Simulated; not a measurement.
# O6F2Be4B2, PBE: a self-consistent calculation at fixed positions

Program: an electronic-structure code (development build), plane waves with its own PAW datasets. The cell is strained, with displaced atoms. It was generated, and needn't be a real material.

## Input

Lengths are in Å, energies in eV and positions fractional. Keys for the starting density, mixing and convergence are left out.

```yaml
crystal:
  lattice:
    - [3.88413, 2.33906, 0.034925]
    - [3.849026, -2.27827, -0.077661]
    - [2.616521, -0.190696, -8.506576]
  atoms:
    - { symbol: O, position: [0.066778, 0.930558, 0.251424] }
    - { symbol: O, position: [0.92919, 0.062697, 0.747989] }
    - { symbol: F, position: [0.505919, 0.979898, 0.999864] }
    - { symbol: F, position: [0.010182, 0.499753, 0.493914] }
    - { symbol: Be, position: [0.428311, 0.936403, 0.183046] }
    - { symbol: Be, position: [0.066064, 0.577298, 0.310192] }
    - { symbol: Be, position: [0.543258, 0.070382, 0.820027] }
    - { symbol: Be, position: [0.945124, 0.438956, 0.680538] }
    - { symbol: B, position: [0.743587, 0.250096, 0.24477] }
    - { symbol: B, position: [0.256076, 0.759492, 0.751277] }
    - { symbol: O, position: [0.572418, 0.743931, 0.755765] }
    - { symbol: O, position: [0.231503, 0.45058, 0.743956] }
    - { symbol: O, position: [0.444756, 0.246508, 0.246936] }
    - { symbol: O, position: [0.741336, 0.558866, 0.254267] }
kpoints:
  mp_grid: { grid: [5, 5, 2], shift: [0.0, 0.5, 0.0] }
magnetization:
  spin_polarized: false
scf:
  occupations: { method: fermi_dirac }
  lower_state_search: "off"
hamiltonian:
  pseudopotentials: { kind: paw }
  xc: pbe
basis:
  ecutwfc: 420
```

## Result

- Free energy: -5722.1327 eV per cell, -408.7238 eV per atom (its zero depends on the PAW datasets)
- Energy extrapolated to zero smearing: -5722.1327 eV per cell
- Valence electrons: 64
- k-points at the start of the run: 26
- Spin: not polarised

Electrons near each atom are the smooth valence density's integral over a sphere (radii in Å: O 0.95, F 0.96, Be 1.31, B 1.15). The spheres may overlap, only waves up to 11 Å⁻¹ are summed, and the values aren't ionic charges.

| Atom | Electrons |
|---|---|
| O 1 | 5.96 |
| O 2 | 5.90 |
| F 3 | 6.83 |
| F 4 | 6.82 |
| Be 5 | 4.49 |
| Be 6 | 4.64 |
| Be 7 | 4.44 |
| Be 8 | 4.56 |
| B 9 | 4.88 |
| B 10 | 4.53 |
| O 11 | 5.92 |
| O 12 | 5.93 |
| O 13 | 5.96 |
| O 14 | 5.94 |

Long-wave Fourier components of the smooth valence density, as the integral over the cell of the density times exp(-iG·r), in electrons:

| h k l | d, Å | Re | Im |
|---|---|---|---|
| 0 0 1 | 8.484 | -0.04 | -0.30 |
| 0 0 2 | 4.242 | -25.1 | 0.39 |
| 1 0 0 | 3.964 | 0.10 | 0.32 |
| 0 1 0 | 3.860 | -0.33 | 1.29 |
| 1 1 1 | 3.828 | -0.06 | -1.79 |
| 0 1 1 | 3.810 | 8.90 | 0.80 |
| 1 0 1 | 3.767 | -9.66 | 1.50 |
| 1 1 0 | 3.688 | -8.46 | 0.00 |
| 1 0 -1 | 3.438 | -16.7 | -0.06 |
| 1 1 2 | 3.320 | -15.5 | -0.86 |
| 0 1 -1 | 3.277 | 16.5 | 0.81 |
| 0 1 2 | 3.187 | -0.67 | -0.09 |
| 1 0 2 | 3.085 | -0.77 | -0.49 |
| 1 1 -1 | 3.063 | -0.04 | -0.38 |

This state isn't known to be the ground state.
